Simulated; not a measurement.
# Hf3SnB2TlSc3, r2SCAN: a self-consistent calculation at fixed positions

Program: an electronic-structure code (development build), plane waves with its own PAW datasets. The cell is a stack of two films. It was generated, and needn't be a real material.

## Input

Lengths are in Å, energies in eV and positions fractional. Keys for the starting density, mixing and convergence are left out.

```yaml
crystal:
  lattice:
    - [4.394267, -0.015733, 0.064121]
    - [-0.015733, 4.471101, -0.020216]
    - [0.138061, -0.043529, 10.050117]
  atoms:
    - { symbol: Hf, position: [0.571936, 0.333349, 0.332396] }
    - { symbol: Hf, position: [0.048749, 0.916792, 0.355358] }
    - { symbol: Hf, position: [0.034775, 0.308947, 0.112255] }
    - { symbol: Sn, position: [0.494678, 0.874683, 0.134886] }
    - { symbol: B, position: [0.035955, 0.382012, 0.360949] }
    - { symbol: Tl, position: [0.231974, 0.864908, 0.848193] }
    - { symbol: Sc, position: [0.780406, 0.384574, 0.856989] }
    - { symbol: Sc, position: [0.323403, 0.410758, 0.61591] }
    - { symbol: Sc, position: [0.736144, 0.907245, 0.627018] }
    - { symbol: B, position: [0.760189, 0.431209, 0.633323] }
kpoints:
  mp_grid: { grid: [4, 4, 2], shift: [0.5, 0.0, 0.0] }
magnetization:
  spin_polarized: false
scf:
  occupations: { method: gaussian, width: 0.0493 }
  lower_state_search: "off"
hamiltonian:
  pseudopotentials: { kind: paw }
  xc: r2scan
basis:
  ecutwfc: 500
```

## Result

- Free energy: -71429.1124 eV per cell, -7142.9112 eV per atom (its zero depends on the PAW datasets)
- Energy extrapolated to zero smearing: -71429.1086 eV per cell
- Valence electrons: 144
- k-points at the start of the run: 16
- Spin: not polarised

Electrons near each atom are the smooth valence density's integral over a sphere (radii in Å: Hf 1.40, Sn 1.40, B 1.15, Tl 1.40, Sc 1.40). The spheres may overlap, only waves up to 11 Å⁻¹ are summed, and the values aren't ionic charges.

| Atom | Electrons |
|---|---|
| Hf 1 | 24.31 |
| Hf 2 | 24.25 |
| Hf 3 | 23.95 |
| Sn 4 | 12.43 |
| B 5 | 3.22 |
| Tl 6 | 11.46 |
| Sc 7 | 9.59 |
| Sc 8 | 9.91 |
| Sc 9 | 9.78 |
| B 10 | 3.11 |

Long-wave Fourier components of the smooth valence density, as its integral over the cell times exp(-iG·r), in electrons:

| h k l | d, Å | Re | Im |
|---|---|---|---|
| 0 0 1 | 10.047 | -5.15 | -35.0 |
| 0 0 2 | 5.023 | -19.9 | 8.17 |
| 0 1 0 | 4.471 | 4.03 | -20.7 |
| 1 0 0 | 4.393 | 11.7 | -0.91 |
| 0 1 -1 | 4.098 | 12.5 | 0.67 |
| 0 1 1 | 4.072 | -20.7 | -10.3 |
| 1 0 1 | 4.067 | 7.07 | -13.1 |
| 1 0 -1 | 3.984 | 10.6 | 1.05 |
| 0 1 -2 | 3.354 | 4.47 | -6.87 |
| 1 0 2 | 3.354 | 4.75 | -2.25 |
| 0 0 3 | 3.349 | 17.0 | -12.4 |
| 0 1 2 | 3.325 | -8.28 | 9.65 |
| 1 0 -2 | 3.261 | 8.96 | -4.52 |
| 1 -1 0 | 3.144 | 1.49 | -7.92 |

This state isn't known to be the ground state.
